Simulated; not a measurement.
# Ta5Pd4P4, PBE: a self-consistent calculation at fixed positions

Program: an electronic-structure code (development build), plane waves with its own PAW datasets. The cell is a known structure type with other elements put in, at an estimated volume. It was generated, and needn't be a real material.

## Input

Lengths are in Å, energies in eV and positions fractional. Keys for the starting density, mixing and convergence are left out.

```yaml
crystal:
  lattice:
    - [0.0, 0.0, 3.652812]
    - [5.175069, -5.175069, 1.826406]
    - [5.175069, 5.175069, -1.826406]
  atoms:
    - { symbol: Ta, position: [0.0, 0.0, 0.0] }
    - { symbol: Ta, position: [0.37722, 0.93317, 0.68761] }
    - { symbol: Ta, position: [0.31039, 0.31239, 0.93317] }
    - { symbol: Ta, position: [0.62278, 0.06683, 0.31239] }
    - { symbol: Ta, position: [0.68961, 0.68761, 0.06683] }
    - { symbol: Pd, position: [0.11385, 0.2915, 0.5192] }
    - { symbol: Pd, position: [0.40535, 0.4808, 0.2915] }
    - { symbol: Pd, position: [0.88615, 0.7085, 0.4808] }
    - { symbol: Pd, position: [0.59465, 0.5192, 0.7085] }
    - { symbol: P, position: [0.2434, 0.8174, 0.3042] }
    - { symbol: P, position: [0.0608, 0.6958, 0.8174] }
    - { symbol: P, position: [0.7566, 0.1826, 0.6958] }
    - { symbol: P, position: [0.9392, 0.3042, 0.1826] }
kpoints:
  mp_grid: { grid: [5, 3, 3], shift: [0.5, 0.5, 0.5] }
magnetization:
  spin_polarized: false
scf:
  occupations: { method: fermi_dirac }
  lower_state_search: "off"
hamiltonian:
  pseudopotentials: { kind: paw }
  xc: pbe
basis:
  ecutwfc: 420
```

## Result

- Free energy: -80584.1319 eV per cell, -6198.7794 eV per atom (its zero depends on the PAW datasets)
- Energy extrapolated to zero smearing: -80584.0465 eV per cell
- Valence electrons: 157
- k-points at the start of the run: 23
- Spin: not polarised

Electrons near each atom are the smooth valence density's integral over a sphere (radii in Å: Ta 1.40, Pd 1.40, P 1.39). The spheres may overlap, only waves up to 11 Å⁻¹ are summed, and the values aren't ionic charges.

| Atom | Electrons |
|---|---|
| Ta 1 | 11.44 |
| Ta 2 | 11.21 |
| Ta 3 | 11.21 |
| Ta 4 | 11.21 |
| Ta 5 | 11.21 |
| Pd 6 | 17.67 |
| Pd 7 | 17.67 |
| Pd 8 | 17.67 |
| Pd 9 | 17.67 |
| P 10 | 5.22 |
| P 11 | 5.22 |
| P 12 | 5.22 |
| P 13 | 5.22 |

Long-wave Fourier components of the smooth valence density, as its integral over the cell times exp(-iG·r), in electrons:

| h k l | d, Å | Re | Im |
|---|---|---|---|
| 0 0 1 | 7.319 | -17.3 | 0.00 |
| 0 1 0 | 7.319 | -17.3 | 0.00 |
| 0 1 1 | 5.175 | 9.94 | 0.00 |
| 0 1 -1 | 5.175 | 9.94 | 0.00 |
| 0 0 2 | 3.659 | 3.11 | 0.00 |
| 0 2 0 | 3.659 | 3.11 | 0.00 |
| 1 0 0 | 3.445 | -6.34 | 0.00 |
| 1 0 -1 | 3.445 | -6.34 | 0.00 |
| 1 1 0 | 3.445 | -6.34 | 0.00 |
| 1 1 -1 | 3.445 | -6.34 | 0.00 |
| 0 1 2 | 3.273 | 13.4 | 0.00 |
| 0 1 -2 | 3.273 | 4.59 | 0.00 |
| 0 2 1 | 3.273 | 4.59 | 0.00 |
| 0 2 -1 | 3.273 | 13.4 | 0.00 |

This state isn't known to be the ground state.
